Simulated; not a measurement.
# SnPd2Sc, PBE0: a self-consistent calculation at fixed positions

Program: an electronic-structure code (development build), plane waves with its own PAW datasets. The cell matches entry 1523931 of the Crystallography Open Database, at 0.971 times its volume per atom.

## Input

Lengths are in Å, energies in eV and positions fractional. Keys for the starting density, mixing and convergence are left out.

```yaml
crystal:
  lattice:
    - [0.0, 3.222447, 3.222447]
    - [3.222447, 0.0, 3.222447]
    - [3.222447, 3.222447, 0.0]
  atoms:
    - { symbol: Sn, position: [0.5, 0.5, 0.5] }
    - { symbol: Pd, position: [0.25, 0.25, 0.25] }
    - { symbol: Pd, position: [0.75, 0.75, 0.75] }
    - { symbol: Sc, position: [0.0, 0.0, 0.0] }
kpoints:
  mp_grid: { grid: [3, 3, 3], shift: [0, 0, 0] }
magnetization:
  spin_polarized: false
scf:
  occupations: { method: cold, width: 0.0162 }
hamiltonian:
  pseudopotentials: { kind: paw }
  xc: pbe0
basis:
  ecutwfc: 420
```

## Result

The hybrid ran on the mesh above. Its free energy and density were then corrected to a 5×5×5 mesh, by adding the change that a PBE run showed between the two meshes.

- Free energy: -22117.1834 eV per cell, -5529.2959 eV per atom (its zero depends on the PAW datasets)
- Valence electrons: 61
- k-points at the start of the run: 4
- Spin: not polarised

Electrons near each atom are the smooth valence density's integral over a sphere (radii in Å: Sn 1.40, Pd 1.40, Sc 1.40). The spheres may overlap, only waves up to 11 Å⁻¹ are summed, and the values aren't ionic charges.

| Atom | Electrons |
|---|---|
| Sn 1 | 12.42 |
| Pd 2 | 17.51 |
| Pd 3 | 17.51 |
| Sc 4 | 9.59 |

Long-wave Fourier components of the smooth valence density, as its integral over the cell times exp(-iG·r), in electrons:

| h k l | d, Å | Re | Im |
|---|---|---|---|
| 0 0 1 | 3.721 | -2.24 | 0.00 |
| 0 1 0 | 3.721 | -2.24 | 0.00 |
| 1 0 0 | 3.721 | -2.24 | 0.00 |
| 1 1 1 | 3.721 | -2.24 | 0.00 |
| 0 1 1 | 3.222 | -9.43 | 0.00 |
| 1 0 1 | 3.222 | -9.43 | 0.00 |
| 1 1 0 | 3.222 | -9.43 | 0.00 |
| 0 1 -1 | 2.279 | 28.6 | 0.00 |
| 1 0 -1 | 2.279 | 28.6 | 0.00 |
| 1 1 2 | 2.279 | 28.6 | 0.00 |
| 1 2 1 | 2.279 | 28.6 | 0.00 |
| 1 -1 0 | 2.279 | 28.6 | 0.00 |
| 2 1 1 | 2.279 | 28.6 | 0.00 |
| 1 1 -1 | 1.943 | -1.15 | 0.00 |

This state isn't known to be the ground state.
